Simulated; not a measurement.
# F6CoSn, PBE: a self-consistent calculation at fixed positions

Program: an electronic-structure code (development build), plane waves with its own PAW datasets. The cell is strained, with displaced atoms. It was generated, and needn't be a real material.

## Input

Lengths are in Å, energies in eV and positions fractional. Keys for the starting density, mixing and convergence are left out.

```yaml
crystal:
  lattice:
    - [5.335679, 0.049715, -0.037378]
    - [-2.624785, 4.613944, -0.025676]
    - [-0.062017, -3.138188, 4.741435]
  atoms:
    - { symbol: F, position: [0.426151, 0.214356, 0.240298] }
    - { symbol: F, position: [0.033171, 0.439407, 0.258443] }
    - { symbol: F, position: [0.799805, 0.822923, 0.244942] }
    - { symbol: F, position: [0.581111, 0.770969, 0.750491] }
    - { symbol: F, position: [0.96994, 0.547912, 0.748694] }
    - { symbol: F, position: [0.192151, 0.154392, 0.736719] }
    - { symbol: Co, position: [0.485061, 0.006648, 0.497055] }
    - { symbol: Sn, position: [0.97841, 0.984184, 0.005297] }
kpoints:
  mp_grid: { grid: [4, 5, 4], shift: [0.5, 0.0, 0.5] }
magnetization:
  spin_polarized: true
  magnetic_field: -27.52
scf:
  occupations: { method: fermi_dirac }
hamiltonian:
  pseudopotentials: { kind: paw }
  xc: pbe
basis:
  ecutwfc: 420
```

## Result

- Free energy: -15999.2904 eV per cell, -1999.9113 eV per atom (its zero depends on the PAW datasets)
- Energy extrapolated to zero smearing: -15999.2853 eV per cell
- Valence electrons: 73
- k-points at the start of the run: 40
- Spin: collinear
- Total spin moment of the cell: about -3.0 μB

Electrons near each atom are the smooth valence density's integral over a sphere (radii in Å: F 0.96, Co 1.39, Sn 1.40). The spheres may overlap, only waves up to 11 Å⁻¹ are summed, and the values aren't ionic charges. The spin moments are the program's own, from other spheres that don't overlap.

| Atom | Electrons | Spin moment, μB |
|---|---|---|
| F 1 | 6.64 | -0.04 |
| F 2 | 6.68 | -0.03 |
| F 3 | 6.69 | -0.02 |
| F 4 | 6.69 | -0.02 |
| F 5 | 6.66 | -0.03 |
| F 6 | 6.63 | -0.05 |
| Co 7 | 15.40 | -2.67 |
| Sn 8 | 12.57 | 0.00 |

Long-wave Fourier components of the smooth valence density, as the integral over the cell of the density times exp(-iG·r), in electrons:

| h k l | d, Å | Re | Im |
|---|---|---|---|
| 0 0 1 | 4.711 | -4.24 | -0.58 |
| 0 1 -1 | 4.431 | 1.99 | 2.56 |
| 1 0 0 | 4.399 | 1.41 | 0.26 |
| 1 -1 0 | 4.367 | 1.55 | -1.87 |
| 1 0 -1 | 3.930 | 18.7 | 2.76 |
| 1 -1 1 | 3.844 | 19.9 | 2.15 |
| 0 1 0 | 3.844 | 19.7 | 0.43 |
| 0 1 -2 | 2.837 | 23.2 | 1.37 |
| 1 -1 -1 | 2.803 | 22.1 | 1.33 |
| 1 0 1 | 2.787 | 21.5 | 2.96 |
| 1 1 -1 | 2.696 | 4.58 | 2.19 |
| 2 -1 0 | 2.667 | 5.19 | 5.00 |
| 1 -2 1 | 2.654 | 4.45 | 2.79 |
| 1 0 -2 | 2.441 | -8.06 | -0.06 |

This state isn't known to be the ground state.
